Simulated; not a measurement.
# H4PdNa2, PBE: a self-consistent calculation at fixed positions

Program: an electronic-structure code (development build), plane waves with its own PAW datasets. The cell is a known structure type with other elements put in, then strained and with its atoms displaced. It was generated, and needn't be a real material.

## Input

Lengths are in Å, energies in eV and positions fractional. Keys for the starting density, mixing and convergence are left out.

```yaml
crystal:
  lattice:
    - [-2.598801, 2.560407, 3.37486]
    - [2.55181, -2.553913, 3.33341]
    - [2.589084, 2.544196, -3.369828]
  atoms:
    - { symbol: H, position: [0.214484, 0.2176, 0.436153] }
    - { symbol: H, position: [0.206398, 0.773007, 0.982156] }
    - { symbol: H, position: [0.775909, 0.791412, 0.570959] }
    - { symbol: H, position: [0.786125, 0.211336, 0.005579] }
    - { symbol: Pd, position: [0.991734, 0.992639, 0.998514] }
    - { symbol: Na, position: [0.756044, 0.255194, 0.505591] }
    - { symbol: Na, position: [0.253662, 0.74826, 0.501256] }
kpoints:
  mp_grid: { grid: [5, 5, 5], shift: [0.5, 0.0, 0.5] }
magnetization:
  spin_polarized: false
scf:
  occupations: { method: fermi_dirac }
  lower_state_search: "off"
hamiltonian:
  pseudopotentials: { kind: paw }
  xc: pbe
basis:
  ecutwfc: 420
```

## Result

- Free energy: -10010.6840 eV per cell, -1430.0977 eV per atom (its zero depends on the PAW datasets)
- Energy extrapolated to zero smearing: -10010.6840 eV per cell
- Valence electrons: 40
- k-points at the start of the run: 63
- Spin: not polarised

Electrons near each atom are the smooth valence density's integral over a sphere (radii in Å: H 0.66, Pd 1.40, Na 1.40). The spheres may overlap, only waves up to 11 Å⁻¹ are summed, and the values aren't ionic charges.

| Atom | Electrons |
|---|---|
| H 1 | 0.72 |
| H 2 | 0.73 |
| H 3 | 0.74 |
| H 4 | 0.75 |
| Pd 5 | 17.98 |
| Na 6 | 8.28 |
| Na 7 | 8.28 |

Long-wave Fourier components of the smooth valence density, as its integral over the cell times exp(-iG·r), in electrons:

| h k l | d, Å | Re | Im |
|---|---|---|---|
| 1 0 -1 | 4.108 | 14.9 | 0.62 |
| 1 0 0 | 4.066 | 14.9 | 0.74 |
| 0 1 -1 | 4.058 | 14.9 | 0.53 |
| 0 1 0 | 4.053 | 14.4 | 0.66 |
| 1 -1 0 | 3.629 | -0.93 | 0.49 |
| 0 0 1 | 3.615 | -0.96 | 0.53 |
| 1 1 -1 | 3.354 | 1.85 | 1.50 |
| 1 -1 -1 | 2.570 | 20.2 | -0.03 |
| 1 -1 1 | 2.552 | 20.1 | -0.40 |
| 2 0 -1 | 2.477 | 21.9 | 0.52 |
| 1 1 -2 | 2.469 | 21.9 | 0.72 |
| 0 2 -1 | 2.449 | 21.7 | 0.68 |
| 1 1 0 | 2.448 | 21.7 | 0.52 |
| 2 -1 -1 | 2.184 | 7.69 | 0.47 |

This state isn't known to be the ground state.
